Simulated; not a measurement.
# CO2BNH5, PBE: a self-consistent calculation at fixed positions

Program: an electronic-structure code (development build), plane waves with its own PAW datasets. The system is an isolated atom, molecule or cluster in a periodic box.

## Input

Lengths are in Å, energies in eV and positions fractional. Keys for the starting density, mixing and convergence are left out.

```yaml
crystal:
  lattice:
    - [11.374657, 0.0, 0.0]
    - [0.0, 11.834971, 0.0]
    - [0.0, 0.0, 12.550597]
  atoms:
    - { symbol: C, position: [0.444555268, 0.487796442, 0.584911305], spin: 1.0 }
    - { symbol: O, position: [0.499479025, 0.400832134, 0.521925627] }
    - { symbol: B, position: [0.465458276, 0.41904139, 0.409218704] }
    - { symbol: "N", position: [0.535420049, 0.499843829, 0.337288651] }
    - { symbol: O, position: [0.510240223, 0.606150338, 0.369472246] }
    - { symbol: H, position: [0.472665371, 0.567040899, 0.559836537] }
    - { symbol: H, position: [0.469067191, 0.474352905, 0.665555433] }
    - { symbol: H, position: [0.378433123, 0.372798226, 0.373866597] }
    - { symbol: H, position: [0.621566877, 0.485589083, 0.35601813] }
    - { symbol: H, position: [0.434306759, 0.627201774, 0.334444567] }
kpoints:
  mp_grid: { grid: [1, 1, 1], shift: [0.0, 0.0, 0.0] }
magnetization:
  spin_polarized: true
scf:
  occupations: { method: fermi_dirac }
hamiltonian:
  pseudopotentials: { kind: paw }
  xc: pbe
basis:
  ecutwfc: 420
```

## Result

- Free energy: -2000.5140 eV per cell, -200.0514 eV per atom (its zero depends on the PAW datasets)
- Energy extrapolated to zero smearing: -2000.5138 eV per cell
- Valence electrons: 29
- k-points at the start of the run: 1
- Spin: collinear
- Total spin moment of the cell: about 1.0 μB

Electrons near each atom are the smooth valence density's integral over a sphere (radii in Å: C 1.06, O 0.95, B 1.15, N 1.02, H 0.66). The spheres may overlap, only waves up to 11 Å⁻¹ are summed, and the values aren't ionic charges. The spin moments are the program's own, from other spheres that don't overlap.

| Atom | Electrons | Spin moment, μB |
|---|---|---|
| C 1 | 4.41 | 0.14 |
| O 2 | 5.84 | 0.13 |
| B 3 | 3.64 | 0.00 |
| N 4 | 5.59 | 0.00 |
| O 5 | 5.99 | 0.00 |
| H 6 | 0.94 | 0.01 |
| H 7 | 0.91 | 0.00 |
| H 8 | 0.78 | 0.00 |
| H 9 | 0.96 | 0.00 |
| H 10 | 0.97 | 0.00 |

Long-wave Fourier components of the smooth valence density, as its integral over the cell times exp(-iG·r), in electrons:

| h k l | d, Å | Re | Im |
|---|---|---|---|
| 0 0 1 | 12.551 | -21.3 | -8.24 |
| 0 1 0 | 11.835 | -24.7 | -1.39 |
| 1 0 0 | 11.375 | -27.0 | -1.19 |
| 0 1 1 | 8.611 | 20.5 | 8.89 |
| 0 1 -1 | 8.611 | 15.4 | -4.53 |
| 1 0 1 | 8.428 | 21.4 | 8.91 |
| 1 0 -1 | 8.428 | 18.4 | -6.29 |
| 1 1 0 | 8.201 | 22.2 | 1.93 |
| 1 -1 0 | 8.201 | 23.9 | -0.24 |
| 1 1 1 | 6.865 | -20.4 | -8.75 |
| 1 1 -1 | 6.865 | -11.9 | 2.80 |
| 1 -1 1 | 6.865 | -16.4 | -5.75 |
| 1 -1 -1 | 6.865 | -18.4 | 7.52 |
| 0 0 2 | 6.275 | 5.26 | 8.05 |

This state isn't known to be the ground state.
